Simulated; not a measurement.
# SnSe4Cu2Zn, PBE: a self-consistent calculation at fixed positions

Program: an electronic-structure code (development build), plane waves with its own PAW datasets. The cell is strained, with displaced atoms. It was generated, and needn't be a real material.

## Input

Lengths are in Å, energies in eV and positions fractional. Keys for the starting density, mixing and convergence are left out.

```yaml
crystal:
  lattice:
    - [-0.050477, 5.728835, 0.035808]
    - [5.770947, -0.050477, -0.037772]
    - [2.897878, 2.803492, -5.746463]
  atoms:
    - { symbol: Sn, position: [0.459281, 0.470627, 0.030858] }
    - { symbol: Se, position: [0.64823, 0.678896, 0.249726] }
    - { symbol: Se, position: [0.398972, 0.86716, 0.73106] }
    - { symbol: Se, position: [0.113113, 0.104876, 0.278566] }
    - { symbol: Se, position: [0.902413, 0.390727, 0.760472] }
    - { symbol: Cu, position: [0.757544, 0.267002, 0.486807] }
    - { symbol: Cu, position: [0.212441, 0.744478, 0.499234] }
    - { symbol: Zn, position: [0.964064, 0.019145, 0.993108] }
kpoints:
  mp_grid: { grid: [4, 4, 3], shift: [0.5, 0.0, 0.5] }
magnetization:
  spin_polarized: false
scf:
  occupations: { method: fermi_dirac }
  lower_state_search: "off"
hamiltonian:
  pseudopotentials: { kind: paw }
  xc: pbe
basis:
  ecutwfc: 420
```

## Result

- Free energy: -44471.4454 eV per cell, -5558.9307 eV per atom (its zero depends on the PAW datasets)
- Energy extrapolated to zero smearing: -44471.4375 eV per cell
- Valence electrons: 128
- k-points at the start of the run: 24
- Spin: not polarised

Electrons near each atom are the smooth valence density's integral over a sphere (radii in Å: Sn 1.40, Se 1.40, Cu 1.40, Zn 1.40). The spheres may overlap, only waves up to 11 Å⁻¹ are summed, and the values aren't ionic charges.

| Atom | Electrons |
|---|---|
| Sn 1 | 12.30 |
| Se 2 | 15.18 |
| Se 3 | 15.05 |
| Se 4 | 15.25 |
| Se 5 | 15.26 |
| Cu 6 | 18.36 |
| Cu 7 | 18.76 |
| Zn 8 | 11.52 |

Long-wave Fourier components of the smooth valence density, as its integral over the cell times exp(-iG·r), in electrons:

| h k l | d, Å | Re | Im |
|---|---|---|---|
| 0 0 1 | 5.745 | -16.1 | -3.15 |
| 0 1 1 | 5.183 | -0.81 | -7.14 |
| 1 0 0 | 5.152 | 6.50 | 1.83 |
| 0 1 0 | 5.130 | 0.42 | 2.33 |
| 1 0 1 | 5.101 | -2.00 | 2.86 |
| 1 -1 0 | 4.101 | -13.2 | 5.05 |
| 1 1 1 | 4.030 | -12.0 | 2.26 |
| 1 -1 -1 | 3.366 | 47.3 | 53.4 |
| 1 -1 1 | 3.310 | 43.7 | -38.0 |
| 1 1 2 | 3.300 | 57.2 | 50.2 |
| 1 1 0 | 3.299 | 38.9 | -37.8 |
| 0 1 2 | 3.210 | 3.78 | -3.11 |
| 1 0 -1 | 3.202 | -6.30 | 1.66 |
| 0 1 -1 | 3.172 | -1.27 | 0.09 |

This state isn't known to be the ground state.
